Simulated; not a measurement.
# Pd2LaOs3, PBE0: a self-consistent calculation at fixed positions

Program: an electronic-structure code (development build), plane waves with its own PAW datasets. The cell is a known structure type with other elements put in, at an estimated volume. It was generated, and needn't be a real material.

## Input

Lengths are in Å, energies in eV and positions fractional. Keys for the starting density, mixing and convergence are left out.

```yaml
crystal:
  lattice:
    - [5.512747, 0.0, 0.0]
    - [-2.756373, 4.774182, 0.0]
    - [0.0, 0.0, 4.2302]
  atoms:
    - { symbol: Pd, position: [0.3333, 0.6667, 0.0] }
    - { symbol: Pd, position: [0.6666, 0.3333, 0.0] }
    - { symbol: La, position: [0.0, 0.0, 0.0] }
    - { symbol: Os, position: [0.5, 0.0, 0.5] }
    - { symbol: Os, position: [0.5, 0.5, 0.5] }
    - { symbol: Os, position: [0.0, 0.5, 0.5] }
kpoints:
  mp_grid: { grid: [2, 2, 3], shift: [0, 0, 0] }
magnetization:
  spin_polarized: false
scf:
  occupations: { method: fermi_dirac, width: 0.0305 }
hamiltonian:
  pseudopotentials: { kind: paw }
  xc: pbe0
basis:
  ecutwfc: 420
```

## Result

The hybrid ran on the mesh above. Its free energy and density were then corrected to a 4×4×4 mesh, by adding the change that a PBE run showed between the two meshes.

- Free energy: -54351.6809 eV per cell, -9058.6135 eV per atom (its zero depends on the PAW datasets)
- Valence electrons: 95
- k-points at the start of the run: 6
- Spin: not polarised

Electrons near each atom are the smooth valence density's integral over a sphere (radii in Å: Pd 1.40, La 1.40, Os 1.40). The spheres may overlap, only waves up to 11 Å⁻¹ are summed, and the values aren't ionic charges.

| Atom | Electrons |
|---|---|
| Pd 1 | 17.64 |
| Pd 2 | 17.64 |
| La 3 | 8.10 |
| Os 4 | 14.78 |
| Os 5 | 14.79 |
| Os 6 | 14.79 |

Long-wave Fourier components of the smooth valence density, as its integral over the cell times exp(-iG·r), in electrons:

| h k l | d, Å | Re | Im |
|---|---|---|---|
| 0 1 0 | 4.774 | -20.6 | 0.00 |
| 1 0 0 | 4.774 | -20.6 | 0.00 |
| 1 -1 0 | 4.774 | -20.6 | 0.00 |
| 0 0 1 | 4.230 | -0.52 | 0.00 |
| 0 1 1 | 3.166 | 1.62 | 0.00 |
| 0 1 -1 | 3.166 | 1.62 | 0.00 |
| 1 0 1 | 3.166 | 1.61 | 0.00 |
| 1 0 -1 | 3.166 | 1.61 | 0.00 |
| 1 -1 1 | 3.166 | 1.61 | 0.00 |
| 1 -1 -1 | 3.166 | 1.61 | 0.00 |
| 1 1 0 | 2.756 | 16.6 | 0.01 |
| 1 -2 0 | 2.756 | 16.6 | 0.01 |
| 2 -1 0 | 2.756 | 16.6 | 0.01 |
| 0 2 0 | 2.387 | 13.4 | 0.00 |

This state isn't known to be the ground state.
